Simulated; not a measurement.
# Pr4In2Ge4, PBE: a self-consistent calculation at fixed positions

Program: an electronic-structure code (development build), plane waves with its own PAW datasets. The cell is a known structure type with other elements put in, at an estimated volume. It was generated, and needn't be a real material.

## Input

Lengths are in Å, energies in eV and positions fractional. Keys for the starting density, mixing and convergence are left out.

```yaml
crystal:
  lattice:
    - [7.45151675, 0.0, 0.0]
    - [0.0, 7.45151675, 0.0]
    - [0.0, 0.0, 4.30437663]
  atoms:
    - { symbol: Pr, position: [0.17864, 0.67864, 0.5], spin: 2.0 }
    - { symbol: Pr, position: [0.32136, 0.17864, 0.5], spin: 2.0 }
    - { symbol: Pr, position: [0.82136, 0.32136, 0.5], spin: 2.0 }
    - { symbol: Pr, position: [0.67864, 0.82136, 0.5], spin: 2.0 }
    - { symbol: In, position: [0.0, 0.0, 0.0] }
    - { symbol: In, position: [0.5, 0.5, 0.0] }
    - { symbol: Ge, position: [0.37987, 0.87987, 0.0] }
    - { symbol: Ge, position: [0.12013, 0.37987, 0.0] }
    - { symbol: Ge, position: [0.62013, 0.12013, 0.0] }
    - { symbol: Ge, position: [0.87987, 0.62013, 0.0] }
kpoints:
  mp_grid: { grid: [3, 3, 4], shift: [0.5, 0.5, 0.5] }
magnetization:
  spin_polarized: true
scf:
  occupations: { method: fermi_dirac, width: 0.0358 }
hamiltonian:
  pseudopotentials: { kind: paw }
  xc: pbe
basis:
  ecutwfc: 420
```

## Result

- Free energy: -56120.6475 eV per cell, -5612.0647 eV per atom (its zero depends on the PAW datasets)
- Energy extrapolated to zero smearing: -56120.5893 eV per cell
- Valence electrons: 134
- k-points at the start of the run: 18 (the crystal's symmetry wasn't imposed)
- Spin: collinear
- Total spin moment of the cell: about 9.5 μB

Electrons near each atom are the smooth valence density's integral over a sphere (radii in Å: Pr 1.40, In 1.40, Ge 1.40). The spheres may overlap, only waves up to 11 Å⁻¹ are summed, and the values aren't ionic charges. The spin moments are the program's own, from other spheres that don't overlap.

| Atom | Electrons | Spin moment, μB |
|---|---|---|
| Pr 1 | 10.49 | 2.15 |
| Pr 2 | 10.49 | 2.15 |
| Pr 3 | 10.49 | 2.15 |
| Pr 4 | 10.49 | 2.14 |
| In 5 | 11.45 | 0.01 |
| In 6 | 11.46 | 0.01 |
| Ge 7 | 13.07 | -0.01 |
| Ge 8 | 13.07 | -0.01 |
| Ge 9 | 13.07 | -0.01 |
| Ge 10 | 13.07 | -0.01 |

Long-wave Fourier components of the smooth valence density, as its integral over the cell times exp(-iG·r), in electrons:

| h k l | d, Å | Re | Im |
|---|---|---|---|
| 1 1 0 | 5.269 | -11.9 | -0.01 |
| 1 -1 0 | 5.269 | -11.9 | 0.01 |
| 0 0 1 | 4.304 | 31.9 | 0.00 |
| 0 2 0 | 3.726 | 2.32 | -0.01 |
| 2 0 0 | 3.726 | 2.32 | 0.00 |
| 1 1 1 | 3.333 | -0.44 | 0.01 |
| 1 1 -1 | 3.333 | -0.44 | 0.01 |
| 1 -1 1 | 3.333 | -0.44 | -0.01 |
| 1 -1 -1 | 3.333 | -0.44 | -0.01 |
| 1 2 0 | 3.332 | 10.1 | 0.00 |
| 1 -2 0 | 3.332 | -10.1 | -0.01 |
| 2 1 0 | 3.332 | -10.1 | 0.01 |
| 2 -1 0 | 3.332 | 10.1 | 0.01 |
| 0 2 1 | 2.817 | 29.1 | 0.01 |

A later search on this cell and these settings reached a state 1.9 meV per atom lower, so the state above isn't the ground state. An open f shell has many self-consistent states, and a run often ends in a higher one.
